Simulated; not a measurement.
# SeRb2Cl6, r2SCAN: a self-consistent calculation at fixed positions

Program: an electronic-structure code (development build), plane waves with its own PAW datasets. The cell is a slab in vacuum. It was generated, and needn't be a real material.

## Input

Lengths are in Å, energies in eV and positions fractional. Keys for the starting density, mixing and convergence are left out.

```yaml
crystal:
  lattice:
    - [6.923814, 0.0, 0.0]
    - [3.444803, -11.385453, 0.0]
    - [0.0, 0.0, 18.69775901]
  atoms:
    - { symbol: Se, position: [0.12632, 0.211895, 0.50189689] }
    - { symbol: Rb, position: [0.309787, 0.853508, 0.45905885] }
    - { symbol: Rb, position: [0.975494, 0.584954, 0.53599127] }
    - { symbol: Cl, position: [0.843473, 0.853402, 0.45459993] }
    - { symbol: Cl, position: [0.318434, 0.362305, 0.4547544] }
    - { symbol: Cl, position: [0.418242, 0.580167, 0.54540007] }
    - { symbol: Cl, position: [0.955035, 0.090206, 0.53415349] }
    - { symbol: Cl, position: [0.466693, 0.098055, 0.53376418] }
    - { symbol: Cl, position: [0.827092, 0.353123, 0.45604053] }
kpoints:
  mp_grid: { grid: [3, 2, 1], shift: [0.0, 0.0, 0.0] }
magnetization:
  spin_polarized: false
scf:
  occupations: { method: fermi_dirac, width: 0.0571 }
  lower_state_search: "off"
hamiltonian:
  pseudopotentials: { kind: paw }
  xc: r2scan
efield:
  axis: 3
  dipole_correction: true
  amplitude: 0.263
basis:
  ecutwfc: 500
```

## Result

- Free energy: -18543.0317 eV per cell, -2060.3369 eV per atom (its zero depends on the PAW datasets)
- Energy extrapolated to zero smearing: -18542.9849 eV per cell
- Valence electrons: 76
- k-points at the start of the run: 4
- Spin: not polarised

Electrons near each atom are the smooth valence density's integral over a sphere (radii in Å: Se 1.40, Rb 1.40, Cl 1.28). The spheres may overlap, only waves up to 11 Å⁻¹ are summed, and the values aren't ionic charges.

| Atom | Electrons |
|---|---|
| Se 1 | 14.74 |
| Rb 2 | 7.43 |
| Rb 3 | 7.45 |
| Cl 4 | 6.13 |
| Cl 5 | 6.05 |
| Cl 6 | 6.10 |
| Cl 7 | 6.16 |
| Cl 8 | 6.10 |
| Cl 9 | 6.11 |

Long-wave Fourier components of the smooth valence density, as the integral over the cell of the density times exp(-iG·r), in electrons:

| h k l | d, Å | Re | Im |
|---|---|---|---|
| 0 0 1 | 18.698 | -72.7 | -1.10 |
| 0 1 0 | 11.386 | 2.34 | -13.5 |
| 0 1 1 | 9.725 | -2.35 | 12.6 |
| 0 1 -1 | 9.725 | -2.64 | 14.3 |
| 0 0 2 | 9.349 | 63.6 | 1.83 |
| 0 1 2 | 7.225 | 2.56 | -11.7 |
| 0 1 -2 | 7.225 | 3.22 | -14.8 |
| 1 0 0 | 6.627 | 12.6 | -13.4 |
| 1 1 0 | 6.622 | -6.11 | -8.72 |
| 1 0 1 | 6.246 | -12.0 | 12.8 |
| 1 0 -1 | 6.246 | -12.9 | 13.4 |
| 1 1 1 | 6.242 | 5.83 | 8.79 |
| 1 1 -1 | 6.242 | 6.51 | 8.83 |
| 0 0 3 | 6.233 | -50.6 | -1.98 |

This state isn't known to be the ground state.
